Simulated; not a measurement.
# VF3K, PBE +U: a self-consistent calculation at fixed positions

Program: an electronic-structure code (development build), plane waves with its own PAW datasets. The cell is a known structure type with other elements put in, at an estimated volume. It was generated, and needn't be a real material.

## Input

Lengths are in Å, energies in eV and positions fractional. Keys for the starting density, mixing and convergence are left out.

```yaml
crystal:
  lattice:
    - [4.14076064, 0.0, 0.0]
    - [0.0, 4.14076064, 0.0]
    - [0.0, 0.0, 4.14076064]
  atoms:
    - { symbol: V, position: [0.0, 0.0, 0.0], spin: 3.0 }
    - { symbol: F, position: [0.5, 0.0, 0.0] }
    - { symbol: F, position: [0.0, 0.5, 0.0] }
    - { symbol: F, position: [0.0, 0.0, 0.5] }
    - { symbol: K, position: [0.5, 0.5, 0.5] }
kpoints:
  mp_grid: { grid: [4, 4, 4], shift: [0.5, 0.5, 0.5] }
magnetization:
  spin_polarized: true
scf:
  occupations: { method: fermi_dirac, width: 0.0122 }
hamiltonian:
  pseudopotentials: { kind: paw }
  xc: pbe
  hubbard:
    projectors: all-electron-ortho-atomic
    sites: [{ species: V, l: d, u_eff: 4.66 }]
basis:
  ecutwfc: 420
```

## Result

- Free energy: -6878.9183 eV per cell, -1375.7837 eV per atom (its zero depends on the PAW datasets)
- Energy extrapolated to zero smearing: -6878.9183 eV per cell
- Valence electrons: 43
- k-points at the start of the run: 4
- Spin: collinear
- Total spin moment of the cell: about 3.0 μB

Electrons near each atom are the smooth valence density's integral over a sphere (radii in Å: V 1.40, F 0.96, K 1.40). The spheres may overlap, only waves up to 11 Å⁻¹ are summed, and the values aren't ionic charges. The spin moments are the program's own, from other spheres that don't overlap.

| Atom | Electrons | Spin moment, μB |
|---|---|---|
| V 1 | 12.30 | 2.25 |
| F 2 | 6.75 | 0.02 |
| F 3 | 6.75 | 0.02 |
| F 4 | 6.75 | 0.02 |
| K 5 | 7.83 | 0.00 |

Eigenvalues of the Hubbard occupation matrices (spin up; spin down):

- V 1 3d: 0.10 0.10 1.00 1.00 1.00; 0.03 0.03 0.03 0.09 0.09

Long-wave Fourier components of the smooth valence density, as its integral over the cell times exp(-iG·r), in electrons:

| h k l | d, Å | Re | Im |
|---|---|---|---|
| 0 0 1 | 4.141 | 9.84 | 0.00 |
| 0 1 0 | 4.141 | 9.84 | 0.00 |
| 1 0 0 | 4.141 | 9.84 | 0.00 |
| 0 1 1 | 2.928 | 7.71 | 0.00 |
| 0 1 -1 | 2.928 | 7.71 | 0.00 |
| 1 0 1 | 2.928 | 7.71 | 0.00 |
| 1 0 -1 | 2.928 | 7.71 | 0.00 |
| 1 1 0 | 2.928 | 7.71 | 0.00 |
| 1 -1 0 | 2.928 | 7.71 | 0.00 |
| 1 1 1 | 2.391 | -11.1 | 0.00 |
| 1 1 -1 | 2.391 | -11.1 | 0.00 |
| 1 -1 1 | 2.391 | -11.1 | 0.00 |
| 1 -1 -1 | 2.391 | -11.1 | 0.00 |
| 0 0 2 | 2.070 | 21.7 | 0.00 |

This state isn't known to be the ground state.
